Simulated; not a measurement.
# S2KNi2In2Li2O4, PBEsol: a self-consistent calculation at fixed positions

Program: an electronic-structure code (development build), plane waves with its own PAW datasets. The cell is a stack of two films. It was generated, and needn't be a real material.

## Input

Lengths are in Å, energies in eV and positions fractional. Keys for the starting density, mixing and convergence are left out.

```yaml
crystal:
  lattice:
    - [4.024937, 7.2e-05, -0.019769]
    - [2.012572, 6.058261, 0.012138]
    - [-0.039337, 0.030209, 8.149707]
  atoms:
    - { symbol: S, position: [0.160945, 0.850976, 0.413308] }
    - { symbol: S, position: [0.463343, 0.205778, 0.073264] }
    - { symbol: K, position: [0.831176, 0.511256, 0.24833] }
    - { symbol: Ni, position: [0.123627, 0.979414, 0.114333] }
    - { symbol: Ni, position: [0.545526, 0.060609, 0.342661] }
    - { symbol: In, position: [0.644443, 0.08208, 0.695888] }
    - { symbol: In, position: [0.99417, 0.473235, 0.587839] }
    - { symbol: Li, position: [0.08432, 0.243358, 0.929916] }
    - { symbol: Li, position: [0.36936, 0.653513, 0.811142] }
    - { symbol: O, position: [0.879283, 0.652416, 0.802402] }
    - { symbol: O, position: [0.172152, 0.066728, 0.679614] }
    - { symbol: O, position: [0.587157, 0.26053, 0.929635] }
    - { symbol: O, position: [0.482964, 0.474055, 0.574925] }
  symmetry: { detect: false, time_reversal: true }
kpoints:
  mp_grid: { grid: [5, 3, 3], shift: [0.0, 0.0, 0.5] }
magnetization:
  spin_polarized: true
scf:
  occupations: { method: fermi_dirac }
  lower_state_search: "off"
hamiltonian:
  pseudopotentials: { kind: paw }
  xc: pbesol
basis:
  ecutwfc: 420
```

## Result

- Free energy: -28591.1204 eV per cell, -2199.3170 eV per atom (its zero depends on the PAW datasets)
- Energy extrapolated to zero smearing: -28591.0296 eV per cell
- Valence electrons: 113
- k-points at the start of the run: 23
- Spin: collinear, with every site's spin moment under 0.01 μB

Electrons near each atom are the smooth valence density's integral over a sphere (radii in Å: S 1.32, K 1.40, Ni 1.38, In 1.40, Li 1.40, O 0.95). The spheres may overlap, only waves up to 11 Å⁻¹ are summed, and the values aren't ionic charges.

| Atom | Electrons |
|---|---|
| S 1 | 5.19 |
| S 2 | 7.34 |
| K 3 | 7.90 |
| Ni 4 | 17.41 |
| Ni 5 | 17.40 |
| In 6 | 11.64 |
| In 7 | 11.79 |
| Li 8 | 4.00 |
| Li 9 | 3.04 |
| O 10 | 5.56 |
| O 11 | 5.65 |
| O 12 | 6.16 |
| O 13 | 5.65 |

Long-wave Fourier components of the smooth valence density, as its integral over the cell times exp(-iG·r), in electrons:

| h k l | d, Å | Re | Im |
|---|---|---|---|
| 0 0 1 | 8.149 | -7.37 | -2.14 |
| 0 1 0 | 6.058 | 22.1 | -16.0 |
| 0 1 1 | 4.879 | 11.1 | -19.0 |
| 0 1 -1 | 4.845 | 7.02 | 15.3 |
| 0 0 2 | 4.075 | -10.7 | -12.8 |
| 1 1 0 | 3.820 | -7.24 | 4.12 |
| 1 0 0 | 3.820 | -1.57 | 0.86 |
| 1 0 -1 | 3.474 | 12.6 | -9.59 |
| 1 1 -1 | 3.468 | 21.1 | -6.38 |
| 1 1 1 | 3.449 | 7.96 | -8.16 |
| 1 0 1 | 3.443 | 2.94 | -3.50 |
| 0 1 2 | 3.393 | -10.6 | -4.29 |
| 0 1 -2 | 3.370 | -5.98 | -3.62 |
| 0 2 0 | 3.029 | 34.9 | -17.1 |

This state isn't known to be the ground state.
